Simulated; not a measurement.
# Fe2Ti, PBE: a self-consistent calculation at fixed positions

Program: an electronic-structure code (development build), plane waves with its own PAW datasets. The cell is a known structure type with other elements put in, at an estimated volume, with no exact symmetry. It was generated, and needn't be a real material.

## Input

Lengths are in Å, energies in eV and positions fractional. Keys for the starting density, mixing and convergence are left out.

```yaml
crystal:
  lattice:
    - [2.60955399, -0.00642037, 0.09157093]
    - [-1.38542103, 2.17802556, 0.09668493]
    - [-0.13034844, -0.26432231, 6.53756081]
  atoms:
    - { symbol: Fe, position: [0.988361681, 0.994073624, 0.007670339], spin: 2.56, spin_axis: [0.0, 0.0, 1.0] }
    - { symbol: Fe, position: [0.3300155, 0.657551772, 0.326418315], spin: 2.56, spin_axis: [1.0, 0.0, 0.0] }
    - { symbol: Ti, position: [0.685780165, 0.305938263, 0.663785662] }
kpoints:
  mp_grid: { grid: [8, 8, 3], shift: [0.5, 0.0, 0.5] }
magnetization:
  noncollinear: true
  spin_orbit: false
scf:
  occupations: { method: gaussian, width: 0.0325 }
hamiltonian:
  pseudopotentials: { kind: paw }
  xc: pbe
basis:
  ecutwfc: 420
```

## Result

The moments were held by a constraint that the input above leaves out: spin_locking {"lock_directions": true}.

- Free energy: -11460.0999 eV per cell, -3820.0333 eV per atom (its zero depends on the PAW datasets)
- Energy extrapolated to zero smearing: -11460.0989 eV per cell
- Valence electrons: 44
- k-points at the start of the run: 96
- Spin: spinor wavefunctions
- Total spin moment of the cell: about (1.8, 0.0, 1.8) μB

Electrons near each atom are the smooth valence density's integral over a sphere (radii in Å: Fe 1.40, Ti 1.40). The spheres may overlap, only waves up to 11 Å⁻¹ are summed, and the values aren't ionic charges. The spin moments are the program's own, under a smooth weight round each atom that overlaps its neighbours', so an atom can show some of a neighbour's spin and they needn't add up to the total.

| Atom | Electrons | Spin moment (x, y, z), μB |
|---|---|---|
| Fe 1 | 15.91 | 0.02, 0.00, 1.89 |
| Fe 2 | 15.94 | 1.83, 0.00, 0.02 |
| Ti 3 | 11.49 | -0.08, 0.00, -0.09 |

Long-wave Fourier components of the smooth valence density, as its integral over the cell times exp(-iG·r), in electrons:

| h k l | d, Å | Re | Im |
|---|---|---|---|
| 0 0 1 | 6.541 | 2.44 | -4.69 |
| 0 0 2 | 3.271 | 1.40 | 1.76 |
| 1 -1 0 | 2.276 | 0.89 | 4.79 |
| 1 0 0 | 2.202 | 2.58 | -2.36 |
| 0 0 3 | 2.180 | 23.3 | 0.17 |
| 0 1 0 | 2.179 | 2.23 | 2.88 |
| 1 -1 1 | 2.150 | 23.0 | -1.48 |
| 1 -1 -1 | 2.150 | 2.73 | -1.48 |
| 1 0 1 | 2.104 | 0.90 | 3.37 |
| 0 1 1 | 2.084 | 22.3 | 1.73 |
| 1 0 -1 | 2.070 | 22.1 | 0.16 |
| 0 1 -1 | 2.051 | 1.24 | -2.88 |
| 1 -1 2 | 1.869 | 3.04 | -3.13 |
| 1 -1 -2 | 1.868 | 19.6 | -1.35 |
